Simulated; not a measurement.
# CeSb, PBE +U: a self-consistent calculation at fixed positions

Program: an electronic-structure code (development build), plane waves with its own PAW datasets. The cell is a known structure type with other elements put in, then strained and with its atoms displaced. It was generated, and needn't be a real material.

## Input

Lengths are in Å, energies in eV and positions fractional. Keys for the starting density, mixing and convergence are left out.

```yaml
crystal:
  lattice:
    - [-0.072926, 3.203559, 3.156577]
    - [3.142389, 0.03241, 3.05124]
    - [3.126039, 3.081871, 0.048761]
  atoms:
    - { symbol: Ce, position: [0.032712, 0.054411, 0.055867] }
    - { symbol: Sb, position: [0.502214, 0.479536, 0.458292] }
kpoints:
  mp_grid: { grid: [5, 5, 5], shift: [0.5, 0.5, 0.5] }
magnetization:
  spin_polarized: true
scf:
  occupations: { method: methfessel_paxton, width: 0.0161 }
hamiltonian:
  pseudopotentials: { kind: paw }
  xc: pbe
  hubbard:
    projectors: all-electron-ortho-atomic
    sites: [{ species: Ce, l: f, u_eff: 3.09 }]
basis:
  ecutwfc: 420
```

## Result

- Free energy: -13060.2455 eV per cell, -6530.1227 eV per atom (its zero depends on the PAW datasets)
- Energy extrapolated to zero smearing: -13060.2455 eV per cell
- Valence electrons: 27
- k-points at the start of the run: 63
- Spin: collinear
- Total spin moment of the cell: about 1.0 μB

Electrons near each atom are the smooth valence density's integral over a sphere (radii in Å: Ce 1.40, Sb 1.40). The spheres may overlap, only waves up to 11 Å⁻¹ are summed, and the values aren't ionic charges. The spin moments are the program's own, from other spheres that don't overlap.

| Atom | Electrons | Spin moment, μB |
|---|---|---|
| Ce 1 | 9.49 | 0.94 |
| Sb 2 | 13.49 | -0.01 |

Eigenvalues of the Hubbard occupation matrices (spin up; spin down):

- Ce 1 4f: 0.00 0.01 0.01 0.01 0.01 0.02 0.97; 0.00 0.01 0.01 0.01 0.01 0.01 0.01

Long-wave Fourier components of the smooth valence density, as its integral over the cell times exp(-iG·r), in electrons:

| h k l | d, Å | Re | Im |
|---|---|---|---|
| 1 0 0 | 3.724 | -4.43 | -1.12 |
| 1 1 1 | 3.612 | -5.87 | -8.55 |
| 0 1 0 | 3.558 | -4.56 | -3.28 |
| 0 0 1 | 3.535 | -4.32 | -4.63 |
| 0 1 1 | 3.169 | 12.5 | 0.41 |
| 1 0 1 | 3.123 | 13.1 | -0.28 |
| 1 1 0 | 3.076 | 13.1 | -1.41 |
| 1 -1 0 | 2.256 | 8.95 | -0.62 |
| 2 1 1 | 2.248 | 7.30 | 0.23 |
| 1 0 -1 | 2.227 | 8.58 | -1.45 |
| 1 1 2 | 2.194 | 5.91 | 1.77 |
| 1 2 1 | 2.189 | 6.37 | 1.06 |
| 0 1 -1 | 2.139 | 8.25 | -0.81 |
| 1 -1 -1 | 1.937 | -3.82 | 2.79 |

This state isn't known to be the ground state. An open f shell has many self-consistent states, and a run often ends in a higher one.
